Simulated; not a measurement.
# YRu2Si2, a composed functional: a self-consistent calculation at fixed positions

Program: an electronic-structure code (development build), plane waves with its own PAW datasets. The cell is strained, with displaced atoms. It was generated, and needn't be a real material.

## Input

Lengths are in Å, energies in eV and positions fractional. Keys for the starting density, mixing and convergence are left out.

```yaml
crystal:
  lattice:
    - [0.0159, 4.219903, -0.03338]
    - [4.120607, 0.0159, 0.066165]
    - [1.992331, 2.156204, -4.759388]
  atoms:
    - { symbol: "Y", position: [0.080324, 0.044385, 0.954052] }
    - { symbol: Ru, position: [0.767558, 0.282662, 0.49537] }
    - { symbol: Ru, position: [0.194363, 0.819478, 0.489473] }
    - { symbol: Si, position: [0.358627, 0.40193, 0.245441] }
    - { symbol: Si, position: [0.676026, 0.587025, 0.746128] }
kpoints:
  mp_grid: { grid: [3, 3, 3], shift: [0, 0, 0] }
magnetization:
  spin_polarized: false
scf:
  occupations: { method: methfessel_paxton, width: 0.2368 }
hamiltonian:
  pseudopotentials: { kind: paw }
  xc: { preset: r2scan0, exx: 0.203 }
basis:
  ecutwfc: 500
```

## Result

The hybrid ran on the mesh above. Its free energy and density were then corrected to a 5×5×4 mesh, by adding the change that an r2SCAN run showed between the two meshes.

- Free energy: -16918.9309 eV per cell, -3383.7862 eV per atom (its zero depends on the PAW datasets)
- Valence electrons: 51
- k-points at the start of the run: 14
- Spin: not polarised

Electrons near each atom are the smooth valence density's integral over a sphere (radii in Å: Y 1.40, Ru 1.40, Si 1.40). The spheres may overlap, only waves up to 11 Å⁻¹ are summed, and the values aren't ionic charges.

| Atom | Electrons |
|---|---|
| Y 1 | 8.83 |
| Ru 2 | 15.65 |
| Ru 3 | 15.68 |
| Si 4 | 4.03 |
| Si 5 | 4.50 |

Long-wave Fourier components of the smooth valence density, as its integral over the cell times exp(-iG·r), in electrons:

| h k l | d, Å | Re | Im |
|---|---|---|---|
| 0 0 1 | 4.774 | -18.6 | 1.02 |
| 1 0 1 | 3.882 | -2.39 | -2.18 |
| 1 0 0 | 3.837 | 9.15 | -2.38 |
| 0 1 0 | 3.827 | 5.84 | -2.77 |
| 0 1 1 | 3.739 | 2.44 | 0.54 |
| 1 1 1 | 2.959 | -12.2 | 0.43 |
| 1 -1 0 | 2.936 | -9.36 | -9.19 |
| 1 0 2 | 2.561 | 9.16 | 1.21 |
| 0 1 -1 | 2.558 | 2.18 | -1.46 |
| 1 -1 1 | 2.539 | 18.1 | 7.34 |
| 1 1 0 | 2.529 | 18.5 | -6.13 |
| 1 0 -1 | 2.521 | 0.45 | -3.38 |
| 1 1 2 | 2.502 | 19.7 | -2.56 |
| 0 1 2 | 2.480 | 5.92 | 1.01 |

This state isn't known to be the ground state.
